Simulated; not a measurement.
# YV2O8K3, a composed functional: a self-consistent calculation at fixed positions

Program: an electronic-structure code (development build), plane waves with its own PAW datasets. The cell is strained, with displaced atoms. It was generated, and needn't be a real material.

## Input

Lengths are in Å, energies in eV and positions fractional. Keys for the starting density, mixing and convergence are left out.

```yaml
crystal:
  lattice:
    - [5.99733287, 0.00180135, -0.00559528]
    - [-2.99710642, 5.19867202, 0.00931425]
    - [-0.00724909, 0.00974883, 7.76436853]
  atoms:
    - { symbol: "Y", position: [0.01919127, 0.01054936, 0.5035573] }
    - { symbol: V, position: [0.66873759, 0.33877535, 0.75327925] }
    - { symbol: V, position: [0.3483019, 0.67463428, 0.24760222] }
    - { symbol: O, position: [0.65547524, 0.32404288, 0.95756387] }
    - { symbol: O, position: [0.34805137, 0.67948582, 0.03454579] }
    - { symbol: O, position: [0.35218166, 0.17451897, 0.67482581] }
    - { symbol: O, position: [0.82594861, 0.16126301, 0.67906322] }
    - { symbol: O, position: [0.84602327, 0.6447164, 0.66354125] }
    - { symbol: O, position: [0.18077156, 0.34954618, 0.33391347] }
    - { symbol: O, position: [0.16246209, 0.82210948, 0.3383999] }
    - { symbol: O, position: [0.65611783, 0.83039868, 0.32170435] }
    - { symbol: K, position: [0.65982561, 0.32150258, 0.29470075] }
    - { symbol: K, position: [0.33934863, 0.66911174, 0.71061164] }
    - { symbol: K, position: [0.99277519, 0.9923597, 0.99322116] }
kpoints:
  mp_grid: { grid: [4, 4, 3], shift: [0.5, 0.5, 0.5] }
magnetization:
  spin_polarized: false
scf:
  occupations: { method: fermi_dirac }
  lower_state_search: "off"
hamiltonian:
  pseudopotentials: { kind: paw }
  xc: { exchange: { rpbe: 0.31, b88: 0.69 }, correlation: lyp }
basis:
  ecutwfc: 420
```

## Result

- Free energy: -18900.6758 eV per cell, -1350.0483 eV per atom (its zero depends on the PAW datasets)
- Energy extrapolated to zero smearing: -18900.6758 eV per cell
- Valence electrons: 112
- k-points at the start of the run: 24
- Spin: not polarised

Electrons near each atom are the smooth valence density's integral over a sphere (radii in Å: Y 1.40, V 1.40, O 0.95, K 1.40). The spheres may overlap, only waves up to 11 Å⁻¹ are summed, and the values aren't ionic charges.

| Atom | Electrons |
|---|---|
| Y 1 | 9.08 |
| V 2 | 14.75 |
| V 3 | 14.33 |
| O 4 | 5.78 |
| O 5 | 5.70 |
| O 6 | 5.74 |
| O 7 | 5.68 |
| O 8 | 5.72 |
| O 9 | 5.69 |
| O 10 | 5.67 |
| O 11 | 5.73 |
| K 12 | 7.84 |
| K 13 | 7.85 |
| K 14 | 7.78 |

Long-wave Fourier components of the smooth valence density, as its integral over the cell times exp(-iG·r), in electrons:

| h k l | d, Å | Re | Im |
|---|---|---|---|
| 0 0 1 | 7.764 | -10.7 | 1.12 |
| 0 1 0 | 5.200 | -2.86 | 0.17 |
| 1 0 0 | 5.197 | -5.65 | -0.12 |
| 1 -1 0 | 5.194 | -4.02 | -0.56 |
| 0 1 1 | 4.325 | 12.5 | 0.20 |
| 1 -1 -1 | 4.323 | -23.8 | 2.00 |
| 1 0 -1 | 4.319 | 9.20 | 0.10 |
| 1 0 1 | 4.318 | -24.2 | 3.12 |
| 0 1 -1 | 4.315 | -23.1 | 1.11 |
| 1 -1 1 | 4.311 | 12.1 | 0.69 |
| 0 0 2 | 3.882 | -24.4 | 1.51 |
| 0 1 2 | 3.115 | 19.2 | 0.46 |
| 1 -1 -2 | 3.114 | 15.9 | -1.33 |
| 1 0 -2 | 3.111 | 19.0 | -1.55 |

This state isn't known to be the ground state.
